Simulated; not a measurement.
# Hg3Sr2O6, r2SCAN: a self-consistent calculation at fixed positions

Program: an electronic-structure code (development build), plane waves with its own PAW datasets. The cell is a crystal's, with a point defect. It was generated, and needn't be a real material.

## Input

Lengths are in Å, energies in eV and positions fractional. Keys for the starting density, mixing and convergence are left out.

```yaml
crystal:
  lattice:
    - [3.812616, 0.002452, -0.002059]
    - [-1.904184, 3.293836, -1.6e-05]
    - [-0.010203, -0.005985, 18.901891]
  atoms:
    - { symbol: Hg, position: [0.333548, 0.00108, 0.676928] }
    - { symbol: Hg, position: [0.006636, 0.419848, 0.3403] }
    - { symbol: Hg, position: [0.611873, 0.616149, 0.003939] }
    - { symbol: Sr, position: [0.33538, 0.918112, 0.166358] }
    - { symbol: Sr, position: [0.942624, 0.302536, 0.826542] }
    - { symbol: O, position: [0.668284, 0.65519, 0.106541] }
    - { symbol: O, position: [0.369514, 0.980238, 0.766396] }
    - { symbol: O, position: [0.927932, 0.346756, 0.429615] }
    - { symbol: O, position: [0.615254, 0.55309, 0.890147] }
    - { symbol: O, position: [0.03462, 0.393373, 0.229828] }
    - { symbol: O, position: [0.41541, 0.055885, 0.5465] }
kpoints:
  mp_grid: { grid: [5, 6, 1], shift: [0.5, 0.0, 0.5] }
magnetization:
  spin_polarized: false
scf:
  occupations: { method: fermi_dirac }
  lower_state_search: "off"
hamiltonian:
  pseudopotentials: { kind: paw }
  xc: r2scan
basis:
  ecutwfc: 500
```

## Result

- Free energy: -51995.4740 eV per cell, -4726.8613 eV per atom (its zero depends on the PAW datasets)
- Energy extrapolated to zero smearing: -51995.3064 eV per cell
- Valence electrons: 116
- k-points at the start of the run: 16
- Spin: not polarised

Electrons near each atom are the smooth valence density's integral over a sphere (radii in Å: Hg 1.40, Sr 1.40, O 0.95). The spheres may overlap, only waves up to 11 Å⁻¹ are summed, and the values aren't ionic charges.

| Atom | Electrons |
|---|---|
| Hg 1 | 19.14 |
| Hg 2 | 19.19 |
| Hg 3 | 18.69 |
| Sr 4 | 8.28 |
| Sr 5 | 8.22 |
| O 6 | 5.69 |
| O 7 | 5.96 |
| O 8 | 5.61 |
| O 9 | 5.60 |
| O 10 | 5.65 |
| O 11 | 5.14 |

Long-wave Fourier components of the smooth valence density, as its integral over the cell times exp(-iG·r), in electrons:

| h k l | d, Å | Re | Im |
|---|---|---|---|
| 0 0 1 | 18.902 | 9.24 | 0.01 |
| 0 0 2 | 9.451 | -10.4 | 1.85 |
| 0 0 3 | 6.301 | 22.0 | -9.35 |
| 0 0 4 | 4.726 | -3.60 | 1.50 |
| 0 0 5 | 3.780 | 4.08 | 3.87 |
| 1 0 0 | 3.302 | -5.71 | -3.61 |
| 1 -1 0 | 3.298 | -16.9 | -5.76 |
| 0 1 0 | 3.295 | -10.0 | -2.20 |
| 1 0 -1 | 3.253 | -26.8 | 40.0 |
| 1 0 1 | 3.252 | -8.56 | -3.77 |
| 1 -1 -1 | 3.249 | 11.2 | -2.32 |
| 1 -1 1 | 3.249 | 51.1 | 6.43 |
| 0 1 -1 | 3.247 | -13.4 | -5.92 |
| 0 1 1 | 3.246 | -17.1 | 46.2 |

This state isn't known to be the ground state.
